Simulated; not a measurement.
# OC5SiH10, r2SCAN: a self-consistent calculation at fixed positions

Program: an electronic-structure code (development build), plane waves with its own PAW datasets. The system is an isolated atom, molecule or cluster in a periodic box.

## Input

Lengths are in Å, energies in eV and positions fractional. Keys for the starting density, mixing and convergence are left out.

```yaml
crystal:
  lattice:
    - [13.67818, 0.0, 0.0]
    - [0.0, 12.573718, 0.0]
    - [0.0, 0.0, 15.112414]
  atoms:
    - { symbol: O, position: [0.635116602, 0.56400266, 0.533083789] }
    - { symbol: C, position: [0.5521479, 0.581889194, 0.476453016] }
    - { symbol: C, position: [0.485745852, 0.602277055, 0.427913953] }
    - { symbol: C, position: [0.393296917, 0.610908113, 0.376923908] }
    - { symbol: C, position: [0.377294985, 0.509807144, 0.324716801] }
    - { symbol: C, position: [0.631458644, 0.452482361, 0.554734756] }
    - { symbol: Si, position: [0.553771877, 0.430296498, 0.651481236] }
    - { symbol: H, position: [0.400273927, 0.674696624, 0.332563132] }
    - { symbol: H, position: [0.330617652, 0.628533315, 0.421372091] }
    - { symbol: H, position: [0.299036343, 0.517619727, 0.301616773] }
    - { symbol: H, position: [0.415644844, 0.507101577, 0.27065649] }
    - { symbol: H, position: [0.386290199, 0.444301691, 0.361469628] }
    - { symbol: H, position: [0.700963657, 0.429475152, 0.577077036] }
    - { symbol: H, position: [0.603212763, 0.409529802, 0.506564707] }
    - { symbol: H, position: [0.469296291, 0.505189895, 0.655343948] }
    - { symbol: H, position: [0.602564647, 0.436744737, 0.72934351] }
    - { symbol: H, position: [0.512122124, 0.325303376, 0.647457716] }
kpoints:
  mp_grid: { grid: [1, 1, 1], shift: [0.0, 0.0, 0.0] }
magnetization:
  spin_polarized: false
scf:
  occupations: { method: fixed }
  lower_state_search: "off"
hamiltonian:
  pseudopotentials: { kind: paw }
  xc: r2scan
basis:
  ecutwfc: 500
```

## Result

- Free energy: -2620.9655 eV per cell, -154.1744 eV per atom (its zero depends on the PAW datasets)
- Valence electrons: 40
- k-points at the start of the run: 1
- Spin: not polarised

Electrons near each atom are the smooth valence density's integral over a sphere (radii in Å: O 0.95, C 1.06, Si 1.40, H 0.66). The spheres may overlap, only waves up to 11 Å⁻¹ are summed, and the values aren't ionic charges.

| Atom | Electrons |
|---|---|
| O 1 | 5.88 |
| C 2 | 4.64 |
| C 3 | 4.63 |
| C 4 | 4.72 |
| C 5 | 4.86 |
| C 6 | 4.84 |
| Si 7 | 4.43 |
| H 8 | 0.94 |
| H 9 | 0.86 |
| H 10 | 0.84 |
| H 11 | 1.05 |
| H 12 | 1.00 |
| H 13 | 0.93 |
| H 14 | 1.03 |
| H 15 | 0.73 |
| H 16 | 0.82 |
| H 17 | 0.76 |

Long-wave Fourier components of the smooth valence density, as its integral over the cell times exp(-iG·r), in electrons:

| h k l | d, Å | Re | Im |
|---|---|---|---|
| 0 0 1 | 15.112 | -29.2 | -3.74 |
| 1 0 0 | 13.678 | -30.5 | 2.85 |
| 0 1 0 | 12.574 | -33.8 | 5.89 |
| 1 0 1 | 10.141 | 11.9 | -2.92 |
| 1 0 -1 | 10.141 | 32.6 | -7.58 |
| 0 1 1 | 9.666 | 31.0 | -2.54 |
| 0 1 -1 | 9.666 | 18.1 | -8.68 |
| 1 1 0 | 9.257 | 28.2 | -7.63 |
| 1 -1 0 | 9.257 | 22.8 | 1.74 |
| 1 1 1 | 7.894 | -16.3 | 6.73 |
| 1 1 -1 | 7.894 | -23.6 | 12.6 |
| 1 -1 1 | 7.894 | -2.91 | -0.38 |
| 1 -1 -1 | 7.894 | -31.4 | 1.31 |
| 0 0 2 | 7.556 | 8.83 | 3.35 |

This state isn't known to be the ground state.
